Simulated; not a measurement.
# Na2C2, PBE: a self-consistent calculation at fixed positions

Program: an electronic-structure code (development build), plane waves with its own PAW datasets. The cell matches entry 1531708 of the Crystallography Open Database, at 1.010 times its volume per atom.

## Input

Lengths are in Å, energies in eV and positions fractional. Keys for the starting density, mixing and convergence are left out.

```yaml
crystal:
  lattice:
    - [-2.101644, 3.211036, 2.702092]
    - [4.203288, 0.0, 0.0]
    - [2.101644, 3.211036, -2.702092]
  atoms:
    - { symbol: Na, position: [0.2446, 0.0, 0.2446] }
    - { symbol: Na, position: [0.7554, 0.0, 0.7554] }
    - { symbol: C, position: [0.3886, 0.3886, 0.6114] }
    - { symbol: C, position: [0.6114, 0.6114, 0.3886] }
kpoints:
  mp_grid: { grid: [4, 5, 4], shift: [0.0, 0.0, 0.0] }
magnetization:
  spin_polarized: false
scf:
  occupations: { method: fermi_dirac }
  lower_state_search: "off"
hamiltonian:
  pseudopotentials: { kind: paw }
  xc: pbe
basis:
  ecutwfc: 420
```

## Result

- Free energy: -3473.6881 eV per cell, -868.4220 eV per atom (its zero depends on the PAW datasets)
- Energy extrapolated to zero smearing: -3473.6881 eV per cell
- Valence electrons: 26
- k-points at the start of the run: 27
- Spin: not polarised

Electrons near each atom are the smooth valence density's integral over a sphere (radii in Å: Na 1.40, C 1.06). The spheres may overlap, only waves up to 11 Å⁻¹ are summed, and the values aren't ionic charges.

| Atom | Electrons |
|---|---|
| Na 1 | 8.28 |
| Na 2 | 8.28 |
| C 3 | 4.33 |
| C 4 | 4.33 |

Long-wave Fourier components of the smooth valence density, as its integral over the cell times exp(-iG·r), in electrons:

| h k l | d, Å | Re | Im |
|---|---|---|---|
| 0 0 1 | 4.135 | -4.24 | 0.00 |
| 1 0 0 | 4.135 | -4.24 | 0.00 |
| 0 1 1 | 3.517 | 6.20 | 0.00 |
| 1 -1 0 | 3.517 | 6.20 | 0.00 |
| 0 1 0 | 3.318 | 9.87 | 0.00 |
| 1 -1 -1 | 3.318 | 9.87 | 0.00 |
| 1 0 1 | 3.211 | -8.41 | 0.00 |
| 1 0 -1 | 2.702 | 13.3 | 0.00 |
| 0 1 2 | 2.307 | -14.2 | 0.00 |
| 1 1 1 | 2.307 | -14.2 | 0.00 |
| 1 -1 1 | 2.307 | -14.2 | 0.00 |
| 2 -1 0 | 2.307 | -14.2 | 0.00 |
| 0 1 -1 | 2.143 | 0.83 | 0.00 |
| 1 1 0 | 2.143 | 0.83 | 0.00 |

This state isn't known to be the ground state.
